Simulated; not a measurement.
# SeSi2Mn2, PBE: a self-consistent calculation at fixed positions

Program: an electronic-structure code (development build), plane waves with its own PAW datasets. The cell is a known structure type with other elements put in, at an estimated volume. It was generated, and needn't be a real material.

## Input

Lengths are in Å, energies in eV and positions fractional. Keys for the starting density, mixing and convergence are left out.

```yaml
crystal:
  lattice:
    - [0.0, 3.957892, 0.0]
    - [3.957892, 0.0, 0.0]
    - [1.978946, 1.978946, -5.277189]
  atoms:
    - { symbol: Se, position: [0.0, 0.0, 0.0] }
    - { symbol: Si, position: [0.372, 0.372, 0.256] }
    - { symbol: Si, position: [0.628, 0.628, 0.744] }
    - { symbol: Mn, position: [0.75, 0.25, 0.5] }
    - { symbol: Mn, position: [0.25, 0.75, 0.5] }
kpoints:
  mp_grid: { grid: [5, 5, 4], shift: [0.5, 0.5, 0.0] }
magnetization:
  spin_polarized: false
scf:
  occupations: { method: fermi_dirac, width: 0.0938 }
  lower_state_search: "off"
hamiltonian:
  pseudopotentials: { kind: paw }
  xc: pbe
basis:
  ecutwfc: 420
```

## Result

- Free energy: -14535.9352 eV per cell, -2907.1870 eV per atom (its zero depends on the PAW datasets)
- Energy extrapolated to zero smearing: -14535.7882 eV per cell
- Valence electrons: 54
- k-points at the start of the run: 33
- Spin: not polarised

Electrons near each atom are the smooth valence density's integral over a sphere (radii in Å: Se 1.40, Si 1.40, Mn 1.40). The spheres may overlap, only waves up to 11 Å⁻¹ are summed, and the values aren't ionic charges.

| Atom | Electrons |
|---|---|
| Se 1 | 14.63 |
| Si 2 | 3.54 |
| Si 3 | 3.54 |
| Mn 4 | 14.71 |
| Mn 5 | 14.71 |

Long-wave Fourier components of the smooth valence density, as its integral over the cell times exp(-iG·r), in electrons:

| h k l | d, Å | Re | Im |
|---|---|---|---|
| 0 0 1 | 5.277 | -12.7 | 0.00 |
| 0 1 0 | 3.706 | 9.78 | 0.00 |
| 0 1 1 | 3.706 | 9.78 | 0.00 |
| 1 0 0 | 3.706 | 9.78 | 0.00 |
| 1 0 1 | 3.706 | 9.78 | 0.00 |
| 1 1 1 | 2.799 | -7.89 | 0.00 |
| 1 -1 0 | 2.799 | -7.89 | 0.00 |
| 0 0 2 | 2.639 | 27.8 | 0.00 |
| 0 1 2 | 2.630 | 11.0 | 0.00 |
| 0 1 -1 | 2.630 | 11.0 | 0.00 |
| 1 0 2 | 2.630 | 11.0 | 0.00 |
| 1 0 -1 | 2.630 | 11.0 | 0.00 |
| 1 1 0 | 2.473 | 27.4 | 0.00 |
| 1 1 2 | 2.473 | 27.4 | 0.00 |

This state isn't known to be the ground state.
